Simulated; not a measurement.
# IrCs2F6, PBE: a self-consistent calculation at fixed positions

Program: an electronic-structure code (development build), plane waves with its own PAW datasets. The cell matches entry 2216660 of the Crystallography Open Database, at 1.026 times its volume per atom.

## Input

Lengths are in Å, energies in eV and positions fractional. Keys for the starting density, mixing and convergence are left out.

```yaml
crystal:
  lattice:
    - [6.296562, 0.0, 0.0]
    - [-3.148281, 5.452986, 0.0]
    - [0.0, 0.0, 5.052098]
  atoms:
    - { symbol: Ir, position: [0.0, 0.0, 0.5] }
    - { symbol: Cs, position: [0.6667, 0.3333, 0.19957] }
    - { symbol: Cs, position: [0.3333, 0.6667, 0.80043] }
    - { symbol: F, position: [0.1497, 0.2995, 0.2862] }
    - { symbol: F, position: [0.7005, 0.8502, 0.2862] }
    - { symbol: F, position: [0.1498, 0.8503, 0.2862] }
    - { symbol: F, position: [0.2995, 0.1497, 0.7138] }
    - { symbol: F, position: [0.8502, 0.7005, 0.7138] }
    - { symbol: F, position: [0.8503, 0.1498, 0.7138] }
kpoints:
  mp_grid: { grid: [4, 4, 4], shift: [0.0, 0.0, 0.0] }
magnetization:
  spin_polarized: false
scf:
  occupations: { method: fermi_dirac }
  lower_state_search: "off"
hamiltonian:
  pseudopotentials: { kind: paw }
  xc: pbe
basis:
  ecutwfc: 420
```

## Result

- Free energy: -28130.3281 eV per cell, -3125.5920 eV per atom (its zero depends on the PAW datasets)
- Energy extrapolated to zero smearing: -28130.1963 eV per cell
- Valence electrons: 77
- k-points at the start of the run: 24
- Spin: not polarised

Electrons near each atom are the smooth valence density's integral over a sphere (radii in Å: Ir 1.40, Cs 1.40, F 0.96). The spheres may overlap, only waves up to 11 Å⁻¹ are summed, and the values aren't ionic charges.

| Atom | Electrons |
|---|---|
| Ir 1 | 16.43 |
| Cs 2 | 6.69 |
| Cs 3 | 6.69 |
| F 4 | 6.70 |
| F 5 | 6.70 |
| F 6 | 6.70 |
| F 7 | 6.70 |
| F 8 | 6.70 |
| F 9 | 6.70 |

Long-wave Fourier components of the smooth valence density, as its integral over the cell times exp(-iG·r), in electrons:

| h k l | d, Å | Re | Im |
|---|---|---|---|
| 0 1 0 | 5.453 | 19.2 | 0.00 |
| 1 0 0 | 5.453 | 19.2 | 0.00 |
| 1 -1 0 | 5.453 | 19.2 | 0.00 |
| 0 0 1 | 5.052 | -18.6 | 0.00 |
| 1 0 1 | 3.706 | -15.8 | 0.00 |
| 1 0 -1 | 3.706 | -14.3 | 0.00 |
| 0 1 1 | 3.706 | -14.3 | 0.00 |
| 0 1 -1 | 3.706 | -15.8 | 0.00 |
| 1 -1 1 | 3.706 | -14.3 | 0.00 |
| 1 -1 -1 | 3.706 | -15.8 | 0.00 |
| 1 1 0 | 3.148 | 6.60 | -0.01 |
| 1 -2 0 | 3.148 | 6.60 | -0.01 |
| 2 -1 0 | 3.148 | 6.60 | 0.01 |
| 0 2 0 | 2.727 | -8.33 | 0.00 |

This state isn't known to be the ground state.
